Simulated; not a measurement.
# Hg2Se4Sb, r2SCAN: a self-consistent calculation at fixed positions

Program: an electronic-structure code (development build), plane waves with its own PAW datasets. The cell is disordered. It was generated, and needn't be a real material.

## Input

Lengths are in Å, energies in eV and positions fractional. Keys for the starting density, mixing and convergence are left out.

```yaml
crystal:
  lattice:
    - [6.788649, -0.419561, -0.024759]
    - [-0.179843, 5.555186, -0.155282]
    - [-1.883166, -0.188107, 5.860114]
  atoms:
    - { symbol: Hg, position: [0.550616, 0.37672, 0.742496] }
    - { symbol: Hg, position: [0.214407, 0.829862, 0.517662] }
    - { symbol: Se, position: [0.714667, 0.802588, 0.14383] }
    - { symbol: Se, position: [0.102654, 0.614304, 0.996671] }
    - { symbol: Se, position: [0.96855, 0.301869, 0.343389] }
    - { symbol: Se, position: [0.942941, 0.084414, 0.790796] }
    - { symbol: Sb, position: [0.40361, 0.199213, 0.185356] }
kpoints:
  mp_grid: { grid: [3, 3, 3], shift: [0.0, 0.0, 0.0] }
magnetization:
  spin_polarized: false
scf:
  occupations: { method: fermi_dirac }
  lower_state_search: "off"
hamiltonian:
  pseudopotentials: { kind: paw }
  xc: r2scan
basis:
  ecutwfc: 500
```

## Result

- Free energy: -56063.3069 eV per cell, -8009.0438 eV per atom (its zero depends on the PAW datasets)
- Energy extrapolated to zero smearing: -56063.2208 eV per cell
- Valence electrons: 119
- k-points at the start of the run: 14
- Spin: not polarised

Electrons near each atom are the smooth valence density's integral over a sphere (radii in Å: Hg 1.40, Se 1.40, Sb 1.40). The spheres may overlap, only waves up to 11 Å⁻¹ are summed, and the values aren't ionic charges.

| Atom | Electrons |
|---|---|
| Hg 1 | 18.42 |
| Hg 2 | 18.42 |
| Se 3 | 14.62 |
| Se 4 | 14.63 |
| Se 5 | 14.59 |
| Se 6 | 14.59 |
| Sb 7 | 12.66 |

Long-wave Fourier components of the smooth valence density, as its integral over the cell times exp(-iG·r), in electrons:

| h k l | d, Å | Re | Im |
|---|---|---|---|
| 1 0 0 | 6.431 | 12.6 | -5.77 |
| 0 0 1 | 5.842 | 5.58 | -1.18 |
| 0 1 0 | 5.518 | 1.45 | -6.47 |
| 1 0 -1 | 5.212 | -0.59 | 15.7 |
| 1 -1 0 | 4.446 | -1.57 | -7.84 |
| 0 1 -1 | 4.182 | -12.8 | 6.72 |
| 1 1 0 | 3.970 | 15.1 | 7.93 |
| 0 1 1 | 3.860 | -1.99 | 1.51 |
| 1 -1 -1 | 3.829 | 1.59 | -0.89 |
| 1 0 1 | 3.776 | -2.49 | 9.12 |
| 1 1 -1 | 3.750 | -16.3 | -19.5 |
| 1 -1 1 | 3.304 | 19.4 | 12.1 |
| 2 0 -1 | 3.285 | -3.49 | -19.1 |
| 2 0 0 | 3.216 | 13.7 | -8.86 |

This state isn't known to be the ground state.
